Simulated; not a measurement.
# BeO, a composed functional: a self-consistent calculation at fixed positions

Program: an electronic-structure code (development build), plane waves with its own PAW datasets. The cell matches entry 1011325 of the Crystallography Open Database, at 0.981 times its volume per atom.

## Input

Lengths are in Å, energies in eV and positions fractional. Keys for the starting density, mixing and convergence are left out.

```yaml
crystal:
  lattice:
    - [0.0, 1.88602244, 1.88602244]
    - [1.88602244, 0.0, 1.88602244]
    - [1.88602244, 1.88602244, 0.0]
  atoms:
    - { symbol: Be, position: [0.0, 0.0, 0.0] }
    - { symbol: O, position: [0.5, 0.5, 0.5] }
kpoints:
  mp_grid: { grid: [8, 8, 8], shift: [0.0, 0.0, 0.0] }
magnetization:
  spin_polarized: false
scf:
  occupations: { method: methfessel_paxton, width: 0.0225 }
  lower_state_search: "off"
hamiltonian:
  pseudopotentials: { kind: paw }
  xc: { exchange: slater, correlation: pbe }
basis:
  ecutwfc: 420
```

## Result

- Free energy: -634.7531 eV per cell, -317.3766 eV per atom (its zero depends on the PAW datasets)
- Energy extrapolated to zero smearing: -634.7531 eV per cell
- Valence electrons: 8
- k-points at the start of the run: 29
- Spin: not polarised

Electrons near each atom are the smooth valence density's integral over a sphere (radii in Å: Be 1.31, O 0.95). The spheres may overlap, only waves up to 11 Å⁻¹ are summed, and the values aren't ionic charges.

| Atom | Electrons |
|---|---|
| Be 1 | 2.90 |
| O 2 | 5.74 |

Long-wave Fourier components of the smooth valence density, as the integral over the cell of the density times exp(-iG·r), in electrons:

| h k l | d, Å | Re | Im |
|---|---|---|---|
| 0 0 1 | 2.178 | -3.23 | 0.00 |
| 0 1 0 | 2.178 | -3.23 | 0.00 |
| 1 0 0 | 2.178 | -3.23 | 0.00 |
| 1 1 1 | 2.178 | -3.23 | 0.00 |
| 0 1 1 | 1.886 | 2.74 | 0.00 |
| 1 0 1 | 1.886 | 2.74 | 0.00 |
| 1 1 0 | 1.886 | 2.74 | 0.00 |
| 1 2 1 | 1.334 | 1.25 | 0.00 |
| 2 1 1 | 1.334 | 1.25 | 0.00 |
| 0 1 -1 | 1.334 | 1.25 | 0.00 |
| 1 0 -1 | 1.334 | 1.25 | 0.00 |
| 1 1 2 | 1.334 | 1.25 | 0.00 |
| 1 -1 0 | 1.334 | 1.25 | 0.00 |
| 0 1 2 | 1.137 | -0.83 | 0.00 |

This state isn't known to be the ground state.
